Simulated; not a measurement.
# GeS4Ni3, r2SCAN: a self-consistent calculation at fixed positions

Program: an electronic-structure code (development build), plane waves with its own PAW datasets. The cell is a known structure type with other elements put in, at an estimated volume. It was generated, and needn't be a real material.

## Input

Lengths are in Å, energies in eV and positions fractional. Keys for the starting density, mixing and convergence are left out.

```yaml
crystal:
  lattice:
    - [0.0, 5.2021971, 0.0]
    - [5.2021971, 0.0, 0.0]
    - [2.60109906, 2.60109906, -5.2021971]
  atoms:
    - { symbol: Ge, position: [0.0, 0.0, 0.0] }
    - { symbol: S, position: [0.375, 0.375, 0.75] }
    - { symbol: S, position: [0.625, 0.125, 0.25] }
    - { symbol: S, position: [0.875, 0.875, 0.75] }
    - { symbol: S, position: [0.125, 0.625, 0.25] }
    - { symbol: Ni, position: [0.75, 0.25, 0.5], spin: 2.0 }
    - { symbol: Ni, position: [0.25, 0.75, 0.5], spin: 2.0 }
    - { symbol: Ni, position: [0.5, 0.5, 0.0], spin: 2.0 }
kpoints:
  mp_grid: { grid: [4, 4, 4], shift: [0.0, 0.0, 0.0] }
magnetization:
  spin_polarized: true
scf:
  occupations: { method: fermi_dirac }
hamiltonian:
  pseudopotentials: { kind: paw }
  xc: r2scan
basis:
  ecutwfc: 500
```

## Result

- Free energy: -25465.1795 eV per cell, -3183.1474 eV per atom (its zero depends on the PAW datasets)
- Energy extrapolated to zero smearing: -25465.0925 eV per cell
- Valence electrons: 92
- k-points at the start of the run: 36 (the crystal's symmetry wasn't imposed)
- Spin: collinear
- Total spin moment of the cell: about 3.8 μB

Electrons near each atom are the smooth valence density's integral over a sphere (radii in Å: Ge 1.40, S 1.32, Ni 1.38). The spheres may overlap, only waves up to 11 Å⁻¹ are summed, and the values aren't ionic charges. The spin moments are the program's own, from other spheres that don't overlap.

| Atom | Electrons | Spin moment, μB |
|---|---|---|
| Ge 1 | 13.20 | -0.01 |
| S 2 | 5.58 | 0.12 |
| S 3 | 5.58 | 0.12 |
| S 4 | 5.58 | 0.12 |
| S 5 | 5.58 | 0.12 |
| Ni 6 | 17.71 | 1.03 |
| Ni 7 | 17.71 | 1.03 |
| Ni 8 | 17.72 | 1.00 |

Long-wave Fourier components of the smooth valence density, as its integral over the cell times exp(-iG·r), in electrons:

| h k l | d, Å | Re | Im |
|---|---|---|---|
| 0 0 1 | 5.202 | -4.22 | 0.00 |
| 0 1 1 | 4.653 | -4.25 | 0.00 |
| 1 0 1 | 4.653 | -4.23 | 0.00 |
| 0 1 0 | 4.653 | -4.25 | 0.00 |
| 1 0 0 | 4.653 | -4.23 | 0.00 |
| 1 -1 0 | 3.679 | -4.23 | 0.00 |
| 1 1 1 | 3.679 | -4.23 | 0.00 |
| 1 1 2 | 3.003 | 50.3 | -10.5 |
| 1 -1 1 | 3.003 | 50.3 | 10.5 |
| 1 -1 -1 | 3.003 | 50.3 | -10.5 |
| 1 1 0 | 3.003 | 50.3 | 10.5 |
| 0 1 2 | 2.886 | -4.00 | 0.00 |
| 1 0 2 | 2.886 | -4.05 | 0.00 |
| 0 1 -1 | 2.886 | -4.00 | 0.00 |

This state isn't known to be the ground state.
